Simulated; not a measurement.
# Cu2F6K2, LDA +U: a self-consistent calculation at fixed positions

Program: an electronic-structure code (development build), plane waves with its own PAW datasets. The cell is a known structure type with other elements put in, at an estimated volume. It was generated, and needn't be a real material.

## Input

Lengths are in Å, energies in eV and positions fractional. Keys for the starting density, mixing and convergence are left out.

```yaml
crystal:
  lattice:
    - [0.0, 4.06912867, 4.06912867]
    - [4.06912867, 0.0, 4.06912867]
    - [4.06912867, 4.06912867, 0.0]
  symmetry: { detect: false, time_reversal: true }
  atoms:
    - { symbol: Cu, position: [0.0, 0.0, 0.0], spin: 1.0 }
    - { symbol: Cu, position: [0.5, 0.5, 0.5], spin: -1.0 }
    - { symbol: F, position: [0.75, 0.25, 0.25] }
    - { symbol: F, position: [0.25, 0.75, 0.75] }
    - { symbol: F, position: [0.25, 0.75, 0.25] }
    - { symbol: F, position: [0.75, 0.25, 0.75] }
    - { symbol: F, position: [0.25, 0.25, 0.75] }
    - { symbol: F, position: [0.75, 0.75, 0.25] }
    - { symbol: K, position: [0.25, 0.25, 0.25] }
    - { symbol: K, position: [0.75, 0.75, 0.75] }
kpoints:
  mp_grid: { grid: [4, 4, 4], shift: [0.0, 0.0, 0.0] }
magnetization:
  spin_polarized: true
scf:
  occupations: { method: fermi_dirac, width: 0.0282 }
  lower_state_search: "off"
hamiltonian:
  pseudopotentials: { kind: paw }
  xc: lda
  hubbard:
    projectors: all-electron-ortho-atomic
    sites: [{ l: d, u_eff: 1.9, site: 0 }, { l: d, u_eff: 1.9, site: 1 }]
basis:
  ecutwfc: 420
```

## Result

- Free energy: -20869.6078 eV per cell, -2086.9608 eV per atom (its zero depends on the PAW datasets)
- Energy extrapolated to zero smearing: -20869.6043 eV per cell
- Valence electrons: 98
- k-points at the start of the run: 36
- Spin: collinear, with every site's spin moment under 0.01 μB

Electrons near each atom are the smooth valence density's integral over a sphere (radii in Å: Cu 1.40, F 0.96, K 1.40). The spheres may overlap, only waves up to 11 Å⁻¹ are summed, and the values aren't ionic charges.

| Atom | Electrons |
|---|---|
| Cu 1 | 18.70 |
| Cu 2 | 18.70 |
| F 3 | 6.66 |
| F 4 | 6.66 |
| F 5 | 6.66 |
| F 6 | 6.66 |
| F 7 | 6.66 |
| F 8 | 6.66 |
| K 9 | 7.85 |
| K 10 | 7.85 |

Long-wave Fourier components of the smooth valence density, as the integral over the cell of the density times exp(-iG·r), in electrons:

| h k l | d, Å | Re | Im |
|---|---|---|---|
| 0 1 1 | 4.069 | 31.8 | 0.00 |
| 1 0 1 | 4.069 | 31.8 | 0.00 |
| 1 1 0 | 4.069 | 31.8 | 0.00 |
| 0 1 -1 | 2.877 | 27.3 | 0.00 |
| 1 0 -1 | 2.877 | 27.3 | 0.00 |
| 1 1 2 | 2.877 | 27.3 | 0.00 |
| 1 2 1 | 2.877 | 27.3 | 0.00 |
| 1 -1 0 | 2.877 | 27.3 | 0.00 |
| 2 1 1 | 2.877 | 27.3 | 0.00 |
| 0 0 2 | 2.349 | -9.90 | 0.00 |
| 0 2 0 | 2.349 | -9.90 | 0.00 |
| 2 0 0 | 2.349 | -9.90 | 0.00 |
| 2 2 2 | 2.349 | -9.90 | 0.00 |
| 0 2 2 | 2.035 | 53.3 | 0.00 |

This state isn't known to be the ground state.
